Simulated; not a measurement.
# TlCdK2Se4, PBE: a self-consistent calculation at fixed positions

Program: an electronic-structure code (development build), plane waves with its own PAW datasets. The cell is a known structure type with other elements put in, then strained and with its atoms displaced. It was generated, and needn't be a real material.

## Input

Lengths are in Å, energies in eV and positions fractional. Keys for the starting density, mixing and convergence are left out.

```yaml
crystal:
  lattice:
    - [-3.989974, 3.978907, 3.469948]
    - [3.983901, -4.042396, 3.536604]
    - [3.95245, 4.004872, -3.543655]
  atoms:
    - { symbol: Tl, position: [0.425498, 0.439265, 0.985519] }
    - { symbol: Cd, position: [0.963657, 0.953598, 0.964578] }
    - { symbol: K, position: [0.514261, 0.995299, 0.593586] }
    - { symbol: K, position: [0.015964, 0.50331, 0.479552] }
    - { symbol: Se, position: [0.549714, 0.534325, 0.677559] }
    - { symbol: Se, position: [0.47761, 0.121114, 0.053413] }
    - { symbol: Se, position: [0.928857, 0.945852, 0.329579] }
    - { symbol: Se, position: [0.039597, 0.419326, 0.003786] }
kpoints:
  mp_grid: { grid: [4, 4, 3], shift: [0.5, 0.0, 0.5] }
magnetization:
  spin_polarized: false
scf:
  occupations: { method: fermi_dirac }
  lower_state_search: "off"
hamiltonian:
  pseudopotentials: { kind: paw }
  xc: pbe
basis:
  ecutwfc: 420
```

## Result

- Free energy: -44654.1190 eV per cell, -5581.7649 eV per atom (its zero depends on the PAW datasets)
- Energy extrapolated to zero smearing: -44654.0329 eV per cell
- Valence electrons: 115
- k-points at the start of the run: 24
- Spin: not polarised

Electrons near each atom are the smooth valence density's integral over a sphere (radii in Å: Tl 1.40, Cd 1.40, K 1.40, Se 1.40). The spheres may overlap, only waves up to 11 Å⁻¹ are summed, and the values aren't ionic charges.

| Atom | Electrons |
|---|---|
| Tl 1 | 11.46 |
| Cd 2 | 18.79 |
| K 3 | 7.88 |
| K 4 | 7.88 |
| Se 5 | 15.06 |
| Se 6 | 15.05 |
| Se 7 | 14.93 |
| Se 8 | 15.00 |

Long-wave Fourier components of the smooth valence density, as its integral over the cell times exp(-iG·r), in electrons:

| h k l | d, Å | Re | Im |
|---|---|---|---|
| 1 -1 0 | 5.655 | 22.6 | 0.01 |
| 0 0 1 | 5.602 | 28.8 | 3.15 |
| 0 1 -1 | 5.314 | 7.58 | 0.52 |
| 1 0 -1 | 5.257 | 6.60 | 10.1 |
| 0 1 0 | 5.247 | 4.44 | -7.30 |
| 1 0 0 | 5.218 | 6.67 | 4.14 |
| 1 -1 1 | 3.991 | 5.89 | 2.53 |
| 1 -1 -1 | 3.968 | 7.86 | -6.75 |
| 1 1 -1 | 3.503 | -14.2 | 7.99 |
| 1 -2 1 | 3.208 | 4.32 | -44.2 |
| 0 1 -2 | 3.190 | 7.39 | -25.4 |
| 1 -2 0 | 3.187 | 10.4 | -28.3 |
| 1 0 -2 | 3.172 | 14.9 | -43.9 |
| 2 -1 -1 | 3.170 | 2.15 | 25.8 |

This state isn't known to be the ground state.
